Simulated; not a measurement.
# FeCo, PBE: a self-consistent calculation at fixed positions

Program: an electronic-structure code (development build), plane waves with its own PAW datasets. The cell is a known structure type with other elements put in, at an estimated volume. It was generated, and needn't be a real material.

## Input

Lengths are in Å, energies in eV and positions fractional. Keys for the starting density, mixing and convergence are left out.

```yaml
crystal:
  lattice:
    - [2.53605942, 0.0, 0.0]
    - [0.0, 2.53605942, 0.0]
    - [0.0, 0.0, 3.58652963]
  atoms:
    - { symbol: Fe, position: [0.0, 0.0, 0.0], spin: 2.85, spin_axis: [0.0, 0.0, 1.0] }
    - { symbol: Co, position: [0.5, 0.5, 0.5], spin: 2.13, spin_axis: [1.0, 0.0, 0.0] }
kpoints:
  mp_grid: { grid: [7, 7, 5], shift: [0.0, 0.0, 0.0] }
magnetization:
  noncollinear: true
  spin_orbit: false
scf:
  occupations: { method: fermi_dirac }
hamiltonian:
  pseudopotentials: { kind: paw }
  xc: pbe
basis:
  ecutwfc: 420
```

## Result

The moments were held by a constraint that the input above leaves out: spin_locking {"lock_directions": true}.

- Free energy: -9606.4084 eV per cell, -4803.2042 eV per atom (its zero depends on the PAW datasets)
- Energy extrapolated to zero smearing: -9606.3500 eV per cell
- Valence electrons: 33
- k-points at the start of the run: 30
- Spin: spinor wavefunctions
- Total spin moment of the cell: about (0.0, 0.0, 2.2) μB

Electrons near each atom are the smooth valence density's integral over a sphere (radii in Å: Fe 1.40, Co 1.39). The spheres may overlap, only waves up to 11 Å⁻¹ are summed, and the values aren't ionic charges. The spin moments are the program's own, under a smooth weight round each atom that overlaps its neighbours', so an atom can show some of a neighbour's spin and they needn't add up to the total.

| Atom | Electrons | Spin moment (x, y, z), μB |
|---|---|---|
| Fe 1 | 15.90 | 0.00, 0.00, 2.17 |
| Co 2 | 16.92 | 0.02, 0.00, 0.03 |

Long-wave Fourier components of the smooth valence density, as its integral over the cell times exp(-iG·r), in electrons:

| h k l | d, Å | Re | Im |
|---|---|---|---|
| 0 0 1 | 3.587 | -1.16 | 0.00 |
| 0 1 0 | 2.536 | -1.20 | 0.00 |
| 1 0 0 | 2.536 | -1.20 | 0.00 |
| 0 1 1 | 2.071 | 18.4 | 0.00 |
| 0 1 -1 | 2.071 | 18.4 | 0.00 |
| 1 0 1 | 2.071 | 18.4 | 0.00 |
| 1 0 -1 | 2.071 | 18.4 | 0.00 |
| 0 0 2 | 1.793 | 16.1 | 0.00 |
| 1 1 0 | 1.793 | 16.0 | 0.00 |
| 1 -1 0 | 1.793 | 16.0 | 0.00 |
| 1 1 1 | 1.604 | -1.16 | 0.00 |
| 1 1 -1 | 1.604 | -1.16 | 0.00 |
| 1 -1 1 | 1.604 | -1.16 | 0.00 |
| 1 -1 -1 | 1.604 | -1.16 | 0.00 |
